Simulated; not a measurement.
# Hg2Si2Ir2, r2SCAN with spin-orbit coupling: a self-consistent calculation at fixed positions

Program: an electronic-structure code (development build), plane waves with its own PAW datasets. The cell is a known structure type with other elements put in, then strained and with its atoms displaced. It was generated, and needn't be a real material.

## Input

Lengths are in Å, energies in eV and positions fractional. Keys for the starting density, mixing and convergence are left out.

```yaml
crystal:
  lattice:
    - [2.06144, 3.633772, 0.000318]
    - [-2.0872, 3.648644, -0.023316]
    - [0.047334, -0.026594, 8.32062]
  atoms:
    - { symbol: Hg, position: [0.312176, 0.347099, 0.257756] }
    - { symbol: Hg, position: [0.66421, 0.671696, 0.757212] }
    - { symbol: Si, position: [0.3426, 0.333564, 0.754462] }
    - { symbol: Si, position: [0.678452, 0.670396, 0.242748] }
    - { symbol: Ir, position: [0.998648, 0.981601, 0.991888] }
    - { symbol: Ir, position: [6.0e-05, 0.997902, 0.509767] }
kpoints:
  mp_grid: { grid: [5, 5, 2], shift: [0.5, 0.5, 0.0] }
magnetization:
  noncollinear: true
  spin_orbit: true
scf:
  occupations: { method: methfessel_paxton, width: 0.0237 }
hamiltonian:
  pseudopotentials: { kind: paw_fr }
  xc: r2scan
basis:
  ecutwfc: 500
```

## Result

- Free energy: -52723.1504 eV per cell, -8787.1917 eV per atom (its zero depends on the PAW datasets)
- Energy extrapolated to zero smearing: -52723.1504 eV per cell
- Valence electrons: 82
- k-points at the start of the run: 26
- Spin: spinor wavefunctions, with every site's spin moment under 0.01 μB

Electrons near each atom are the smooth valence density's integral over a sphere (radii in Å: Hg 1.40, Si 1.40, Ir 1.40). The spheres may overlap, only waves up to 11 Å⁻¹ are summed, and the values aren't ionic charges.

| Atom | Electrons |
|---|---|
| Hg 1 | 18.86 |
| Hg 2 | 18.86 |
| Si 3 | 3.35 |
| Si 4 | 3.37 |
| Ir 5 | 15.49 |
| Ir 6 | 15.47 |

Long-wave Fourier components of the smooth valence density, as its integral over the cell times exp(-iG·r), in electrons:

| h k l | d, Å | Re | Im |
|---|---|---|---|
| 0 0 1 | 8.320 | 0.19 | 1.77 |
| 0 0 2 | 4.160 | -9.19 | 2.56 |
| 1 1 0 | 3.641 | 6.55 | 1.53 |
| 0 1 0 | 3.615 | 6.74 | 2.41 |
| 1 0 0 | 3.594 | 8.95 | -0.75 |
| 1 1 -1 | 3.343 | -20.7 | -1.65 |
| 0 1 -1 | 3.332 | 20.7 | -0.35 |
| 1 1 1 | 3.328 | 20.5 | 1.91 |
| 1 0 1 | 3.307 | -21.8 | 0.53 |
| 0 1 1 | 3.300 | -20.6 | 4.77 |
| 1 0 -1 | 3.291 | 21.5 | 1.95 |
| 0 0 3 | 2.773 | -0.01 | 3.18 |
| 1 1 -2 | 2.748 | 31.0 | 2.70 |
| 0 1 -2 | 2.747 | 30.6 | 1.75 |

A later search on this cell and these settings reached a lower state, so the state above isn't the ground state.
